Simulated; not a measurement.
# TeIBi, PBE: a self-consistent calculation at fixed positions

Program: an electronic-structure code (development build), plane waves with its own PAW datasets. The cell is a slab in vacuum. It was generated, and needn't be a real material.

## Input

Lengths are in Å, energies in eV and positions fractional. Keys for the starting density, mixing and convergence are left out.

```yaml
crystal:
  lattice:
    - [4.449159, 0.0, 0.0]
    - [-0.008056, -6.982906, 0.0]
    - [0.0, 0.0, 18.56621787]
  atoms:
    - { symbol: Te, position: [0.581154, 0.403004, 0.42382645] }
    - { symbol: I, position: [0.033263, 0.735637, 0.49061679] }
    - { symbol: Bi, position: [0.658931, 0.98816, 0.57617355] }
kpoints:
  mp_grid: { grid: [4, 3, 1], shift: [0.5, 0.0, 0.0] }
magnetization:
  spin_polarized: false
scf:
  occupations: { method: fermi_dirac }
hamiltonian:
  pseudopotentials: { kind: paw }
  xc: pbe
basis:
  ecutwfc: 420
efield:
  axis: 3
  dipole_correction: true
```

## Result

- Free energy: -26887.0360 eV per cell, -8962.3453 eV per atom (its zero depends on the PAW datasets)
- Energy extrapolated to zero smearing: -26886.9760 eV per cell
- Valence electrons: 48
- k-points at the start of the run: 6
- Spin: not polarised

Electrons near each atom are the smooth valence density's integral over a sphere (radii in Å: Te 1.40, I 1.40, Bi 1.40). The spheres may overlap, only waves up to 11 Å⁻¹ are summed, and the values aren't ionic charges.

| Atom | Electrons |
|---|---|
| Te 1 | 13.84 |
| I 2 | 14.94 |
| Bi 3 | 12.64 |

Long-wave Fourier components of the smooth valence density, as its integral over the cell times exp(-iG·r), in electrons:

| h k l | d, Å | Re | Im |
|---|---|---|---|
| 0 0 1 | 18.566 | -43.7 | -1.53 |
| 0 0 2 | 9.283 | 32.4 | 2.87 |
| 0 1 0 | 6.983 | -0.14 | 7.86 |
| 0 1 1 | 6.536 | -2.97 | 2.66 |
| 0 1 -1 | 6.536 | 3.58 | -19.7 |
| 0 0 3 | 6.189 | -18.1 | -3.85 |
| 0 1 2 | 5.580 | 4.66 | -8.68 |
| 0 1 -2 | 5.580 | -6.06 | 29.1 |
| 0 0 4 | 4.642 | 5.13 | 4.33 |
| 0 1 3 | 4.631 | -4.48 | 8.98 |
| 0 1 -3 | 4.631 | 6.66 | -33.3 |
| 1 0 0 | 4.449 | -3.64 | 12.3 |
| 1 0 1 | 4.327 | 0.28 | -8.96 |
| 1 0 -1 | 4.327 | 3.32 | -11.9 |

This state isn't known to be the ground state.
